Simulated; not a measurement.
# C2PtRb2, PBE: a self-consistent calculation at fixed positions

Program: an electronic-structure code (development build), plane waves with its own PAW datasets. The cell is strained, with displaced atoms. It was generated, and needn't be a real material.

## Input

Lengths are in Å, energies in eV and positions fractional. Keys for the starting density, mixing and convergence are left out.

```yaml
crystal:
  lattice:
    - [5.312228, -0.087568, -0.04109]
    - [-2.73195, 4.495238, -0.038828]
    - [-0.039986, -0.066715, 5.339857]
  atoms:
    - { symbol: C, position: [0.007795, 0.991086, 0.376415] }
    - { symbol: C, position: [0.996578, 0.995045, 0.629282] }
    - { symbol: Pt, position: [0.016598, 0.015376, 0.01397] }
    - { symbol: Rb, position: [0.331867, 0.658064, 0.280067] }
    - { symbol: Rb, position: [0.670278, 0.339797, 0.737413] }
kpoints:
  mp_grid: { grid: [4, 4, 4], shift: [0.5, 0.0, 0.0] }
magnetization:
  spin_polarized: false
scf:
  occupations: { method: fermi_dirac }
  lower_state_search: "off"
hamiltonian:
  pseudopotentials: { kind: paw }
  xc: pbe
basis:
  ecutwfc: 420
```

## Result

- Free energy: -19559.5343 eV per cell, -3911.9069 eV per atom (its zero depends on the PAW datasets)
- Energy extrapolated to zero smearing: -19559.5335 eV per cell
- Valence electrons: 44
- k-points at the start of the run: 32
- Spin: not polarised

Electrons near each atom are the smooth valence density's integral over a sphere (radii in Å: C 1.06, Pt 1.40, Rb 1.40). The spheres may overlap, only waves up to 11 Å⁻¹ are summed, and the values aren't ionic charges.

| Atom | Electrons |
|---|---|
| C 1 | 4.16 |
| C 2 | 4.08 |
| Pt 3 | 17.26 |
| Rb 4 | 7.50 |
| Rb 5 | 7.49 |

Long-wave Fourier components of the smooth valence density, as its integral over the cell times exp(-iG·r), in electrons:

| h k l | d, Å | Re | Im |
|---|---|---|---|
| 0 0 1 | 5.338 | 8.67 | -1.16 |
| 1 -1 0 | 4.629 | 15.2 | -0.40 |
| 1 0 0 | 4.493 | 14.7 | -1.54 |
| 0 1 0 | 4.449 | 14.1 | -1.15 |
| 1 -1 -1 | 3.497 | 0.61 | 0.79 |
| 1 -1 1 | 3.497 | 17.6 | -1.52 |
| 1 0 -1 | 3.483 | 17.9 | 0.22 |
| 0 1 -1 | 3.462 | 0.93 | -0.81 |
| 1 0 1 | 3.393 | 0.27 | -1.70 |
| 0 1 1 | 3.374 | 16.9 | -2.73 |
| 0 0 2 | 2.669 | 2.78 | -0.99 |
| 2 -1 0 | 2.655 | 20.3 | -1.48 |
| 1 -2 0 | 2.627 | 20.0 | 0.32 |
| 1 1 0 | 2.553 | 19.0 | -1.71 |

This state isn't known to be the ground state.
